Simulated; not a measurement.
# KCd4P3, a composed functional: a self-consistent calculation at fixed positions

Program: an electronic-structure code (development build), plane waves with its own PAW datasets. The cell is a known structure type with other elements put in, at an estimated volume, with no exact symmetry. It was generated, and needn't be a real material.

## Input

Lengths are in Å, energies in eV and positions fractional. Keys for the starting density, mixing and convergence are left out.

```yaml
crystal:
  lattice:
    - [4.3429774, 0.02547582, 0.03147687]
    - [-2.14942604, 3.71002524, -0.01045208]
    - [-2.07886191, 1.24472071, 11.75575625]
  atoms:
    - { symbol: K, position: [0.456798, 0.481415, 0.527732] }
    - { symbol: Cd, position: [0.054211, 0.912978, 0.291013] }
    - { symbol: Cd, position: [0.882083, 0.067718, 0.739628] }
    - { symbol: Cd, position: [0.410029, 0.695842, 0.935288] }
    - { symbol: Cd, position: [0.691153, 0.330135, 0.09949] }
    - { symbol: P, position: [0.328435, 0.885648, 0.65314] }
    - { symbol: P, position: [0.785208, 0.275593, 0.294426] }
    - { symbol: P, position: [0.09412, 0.103792, 0.99443] }
kpoints:
  mp_grid: { grid: [5, 5, 2], shift: [0.0, 0.0, 0.5] }
magnetization:
  spin_polarized: false
scf:
  occupations: { method: gaussian, width: 0.0121 }
  lower_state_search: "off"
hamiltonian:
  pseudopotentials: { kind: paw }
  xc: { exchange: pbe, correlation: vwn5 }
basis:
  ecutwfc: 420
```

## Result

- Free energy: -37108.9538 eV per cell, -4638.6192 eV per atom (its zero depends on the PAW datasets)
- Energy extrapolated to zero smearing: -37108.9536 eV per cell
- Valence electrons: 104
- k-points at the start of the run: 25
- Spin: not polarised

Electrons near each atom are the smooth valence density's integral over a sphere (radii in Å: K 1.40, Cd 1.40, P 1.39). The spheres may overlap, only waves up to 11 Å⁻¹ are summed, and the values aren't ionic charges.

| Atom | Electrons |
|---|---|
| K 1 | 8.00 |
| Cd 2 | 18.93 |
| Cd 3 | 18.86 |
| Cd 4 | 18.91 |
| Cd 5 | 18.96 |
| P 6 | 4.64 |
| P 7 | 4.84 |
| P 8 | 4.76 |

Long-wave Fourier components of the smooth valence density, as its integral over the cell times exp(-iG·r), in electrons:

| h k l | d, Å | Re | Im |
|---|---|---|---|
| 0 0 1 | 11.769 | 19.6 | -2.04 |
| 0 0 2 | 5.884 | -9.17 | -1.48 |
| 0 0 3 | 3.923 | 17.1 | 1.69 |
| 1 0 0 | 3.755 | 2.98 | 8.28 |
| 1 -1 -1 | 3.707 | 22.4 | 3.31 |
| 0 1 0 | 3.701 | 12.2 | -0.63 |
| 1 0 -1 | 3.677 | -13.2 | 12.4 |
| 1 -1 0 | 3.659 | 5.71 | 5.61 |
| 0 1 1 | 3.644 | -11.2 | 4.13 |
| 1 0 1 | 3.485 | -11.0 | -1.54 |
| 0 1 -1 | 3.427 | -4.72 | -4.72 |
| 1 -1 -2 | 3.424 | 5.76 | -5.50 |
| 1 -1 1 | 3.315 | -49.4 | 8.07 |
| 1 0 -2 | 3.307 | -53.7 | -14.9 |

This state isn't known to be the ground state.
